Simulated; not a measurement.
# Li2Zn2P2, revPBE0: a self-consistent calculation at fixed positions

Program: an electronic-structure code (development build), plane waves with its own PAW datasets. The cell is strained, with displaced atoms. It was generated, and needn't be a real material.

## Input

Lengths are in Å, energies in eV and positions fractional. Keys for the starting density, mixing and convergence are left out.

```yaml
crystal:
  lattice:
    - [-2.775638, 5.455602, 2.803414]
    - [2.804426, 0.031694, 2.768815]
    - [2.87738, 2.799303, -0.041261]
  atoms:
    - { symbol: Li, position: [0.389825, 0.131991, 0.710425] }
    - { symbol: Li, position: [0.884632, 0.631392, 0.760809] }
    - { symbol: Zn, position: [0.169612, 0.347787, 0.211973] }
    - { symbol: Zn, position: [0.616094, 0.851058, 0.23136] }
    - { symbol: P, position: [0.02188, 0.013187, 0.943528] }
    - { symbol: P, position: [0.512386, 0.525735, 0.020631] }
kpoints:
  mp_grid: { grid: [2, 3, 3], shift: [0, 0, 0] }
magnetization:
  spin_polarized: false
scf:
  occupations: { method: fermi_dirac }
hamiltonian:
  pseudopotentials: { kind: paw }
  xc: revpbe0
basis:
  ecutwfc: 420
```

## Result

The hybrid ran on the mesh above. Its free energy and density were then corrected to a 3×5×6 mesh, by adding the change that a revPBE run showed between the two meshes.

- Free energy: -8572.9274 eV per cell, -1428.8212 eV per atom (its zero depends on the PAW datasets)
- Valence electrons: 40
- k-points at the start of the run: 10
- Spin: not polarised

Electrons near each atom are the smooth valence density's integral over a sphere (radii in Å: Li 1.40, Zn 1.40, P 1.39). The spheres may overlap, only waves up to 11 Å⁻¹ are summed, and the values aren't ionic charges.

| Atom | Electrons |
|---|---|
| Li 1 | 3.34 |
| Li 2 | 3.12 |
| Zn 3 | 11.54 |
| Zn 4 | 11.56 |
| P 5 | 4.72 |
| P 6 | 5.07 |

Long-wave Fourier components of the smooth valence density, as the integral over the cell of the density times exp(-iG·r), in electrons:

| h k l | d, Å | Re | Im |
|---|---|---|---|
| 1 0 0 | 6.412 | -2.86 | -2.48 |
| 0 1 1 | 3.411 | -1.03 | 0.67 |
| 1 0 1 | 3.377 | -1.06 | 2.68 |
| 0 1 0 | 3.352 | 0.13 | 0.05 |
| 0 0 1 | 3.293 | 7.11 | -13.0 |
| 1 1 1 | 3.229 | 0.14 | 12.6 |
| 2 0 0 | 3.206 | 1.06 | -13.1 |
| 1 -1 0 | 3.181 | 8.63 | 12.7 |
| 1 -1 -1 | 2.832 | -14.8 | 7.10 |
| 1 1 0 | 2.798 | -16.5 | -1.09 |
| 2 0 1 | 2.755 | -16.1 | 0.62 |
| 1 0 -1 | 2.622 | 2.01 | -3.48 |
| 2 1 1 | 2.544 | 2.87 | -2.24 |
| 2 -1 0 | 2.521 | 2.02 | -4.97 |

This state isn't known to be the ground state.
